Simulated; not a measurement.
# Hf2ReO6Fe, a composed functional: a self-consistent calculation at fixed positions

Program: an electronic-structure code (development build), plane waves with its own PAW datasets. The cell is a known structure type with other elements put in, then strained and with its atoms displaced. It was generated, and needn't be a real material.

## Input

Lengths are in Å, energies in eV and positions fractional. Keys for the starting density, mixing and convergence are left out.

```yaml
crystal:
  lattice:
    - [-0.022005, 3.680546, 3.497741]
    - [3.468257, 0.025233, 3.450503]
    - [3.549072, 3.714123, -0.055582]
  atoms:
    - { symbol: Hf, position: [0.260616, 0.248542, 0.254021] }
    - { symbol: Hf, position: [0.745723, 0.760988, 0.7454] }
    - { symbol: Re, position: [0.003834, 0.002941, 0.001448] }
    - { symbol: O, position: [0.746549, 0.254297, 0.244357] }
    - { symbol: O, position: [0.230321, 0.773341, 0.248255] }
    - { symbol: O, position: [0.238937, 0.765338, 0.756143] }
    - { symbol: O, position: [0.773034, 0.244866, 0.753971] }
    - { symbol: O, position: [0.236861, 0.244251, 0.766987] }
    - { symbol: O, position: [0.747975, 0.774621, 0.238691] }
    - { symbol: Fe, position: [0.493707, 0.50208, 0.494538] }
kpoints:
  mp_grid: { grid: [4, 5, 4], shift: [0.5, 0.5, 0.5] }
magnetization:
  spin_polarized: false
scf:
  occupations: { method: cold, width: 0.0153 }
  lower_state_search: "off"
hamiltonian:
  pseudopotentials: { kind: paw }
  xc: { exchange: { rpbe: 0.4, rpw86: 0.6 }, correlation: lda }
basis:
  ecutwfc: 420
```

## Result

- Free energy: -50699.4312 eV per cell, -5069.9431 eV per atom (its zero depends on the PAW datasets)
- Energy extrapolated to zero smearing: -50699.4312 eV per cell
- Valence electrons: 119
- k-points at the start of the run: 40
- Spin: not polarised

Electrons near each atom are the smooth valence density's integral over a sphere (radii in Å: Hf 1.40, Re 1.40, O 0.95, Fe 1.40). The spheres may overlap, only waves up to 11 Å⁻¹ are summed, and the values aren't ionic charges.

| Atom | Electrons |
|---|---|
| Hf 1 | 23.94 |
| Hf 2 | 23.94 |
| Re 3 | 18.09 |
| O 4 | 6.11 |
| O 5 | 6.06 |
| O 6 | 6.12 |
| O 7 | 6.02 |
| O 8 | 6.19 |
| O 9 | 6.13 |
| Fe 10 | 18.02 |

Long-wave Fourier components of the smooth valence density, as its integral over the cell times exp(-iG·r), in electrons:

| h k l | d, Å | Re | Im |
|---|---|---|---|
| 0 0 1 | 4.184 | -2.22 | -0.57 |
| 1 0 0 | 4.133 | -2.56 | -0.71 |
| 1 1 1 | 4.095 | 0.38 | -1.47 |
| 0 1 0 | 4.057 | 1.21 | -0.21 |
| 1 0 1 | 3.684 | -6.46 | 2.23 |
| 0 1 1 | 3.518 | -6.52 | 0.30 |
| 1 1 0 | 3.501 | -6.37 | 1.13 |
| 1 1 2 | 2.565 | 40.2 | -0.43 |
| 0 1 -1 | 2.540 | 40.0 | -1.27 |
| 2 1 1 | 2.535 | 39.8 | -0.81 |
| 1 -1 0 | 2.524 | 39.8 | 0.42 |
| 1 0 -1 | 2.519 | 39.6 | -1.64 |
| 1 2 1 | 2.446 | 38.5 | -2.01 |
| 1 0 2 | 2.219 | -0.74 | -1.26 |

This state isn't known to be the ground state.
